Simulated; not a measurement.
# Sc2Fe4, PBE: a self-consistent calculation at fixed positions

Program: an electronic-structure code (development build), plane waves with its own PAW datasets. The cell matches entry 1523284 of the Crystallography Open Database, at 0.978 times its volume per atom.

## Input

Lengths are in Å, energies in eV and positions fractional. Keys for the starting density, mixing and convergence are left out.

```yaml
crystal:
  lattice:
    - [0.0, 3.493267, 3.493267]
    - [3.493267, 0.0, 3.493267]
    - [3.493267, 3.493267, 0.0]
  atoms:
    - { symbol: Sc, position: [0.0, 0.0, 0.0] }
    - { symbol: Sc, position: [0.25, 0.25, 0.25] }
    - { symbol: Fe, position: [0.625, 0.625, 0.625] }
    - { symbol: Fe, position: [0.125, 0.625, 0.625] }
    - { symbol: Fe, position: [0.625, 0.625, 0.125] }
    - { symbol: Fe, position: [0.625, 0.125, 0.625] }
kpoints:
  mp_grid: { grid: [5, 5, 5], shift: [0.0, 0.0, 0.0] }
magnetization:
  spin_polarized: false
scf:
  occupations: { method: fermi_dirac }
  lower_state_search: "off"
hamiltonian:
  pseudopotentials: { kind: paw }
  xc: pbe
basis:
  ecutwfc: 420
```

## Result

- Free energy: -22194.4903 eV per cell, -3699.0817 eV per atom (its zero depends on the PAW datasets)
- Energy extrapolated to zero smearing: -22194.2980 eV per cell
- Valence electrons: 86
- k-points at the start of the run: 10
- Spin: not polarised

Electrons near each atom are the smooth valence density's integral over a sphere (radii in Å: Sc 1.40, Fe 1.40). The spheres may overlap, only waves up to 11 Å⁻¹ are summed, and the values aren't ionic charges.

| Atom | Electrons |
|---|---|
| Sc 1 | 9.66 |
| Sc 2 | 9.66 |
| Fe 3 | 15.97 |
| Fe 4 | 15.97 |
| Fe 5 | 15.97 |
| Fe 6 | 15.97 |

Long-wave Fourier components of the smooth valence density, as its integral over the cell times exp(-iG·r), in electrons:

| h k l | d, Å | Re | Im |
|---|---|---|---|
| 0 1 0 | 4.034 | -10.8 | 10.8 |
| 1 0 0 | 4.034 | -10.8 | 10.8 |
| 0 0 1 | 4.034 | -10.8 | 10.8 |
| 1 1 1 | 4.034 | -10.8 | -10.8 |
| 1 -1 0 | 2.470 | 10.4 | 0.00 |
| 0 1 -1 | 2.470 | 10.4 | 0.00 |
| 1 0 -1 | 2.470 | 10.4 | 0.00 |
| 1 1 2 | 2.470 | 10.4 | 0.00 |
| 1 2 1 | 2.470 | 10.4 | 0.00 |
| 2 1 1 | 2.470 | 10.4 | 0.00 |
| 1 -1 1 | 2.107 | 16.8 | -16.8 |
| 1 -1 -1 | 2.107 | 16.8 | 16.8 |
| 0 1 2 | 2.107 | 16.8 | 16.8 |
| 0 2 1 | 2.107 | 16.8 | 16.8 |

This state isn't known to be the ground state.
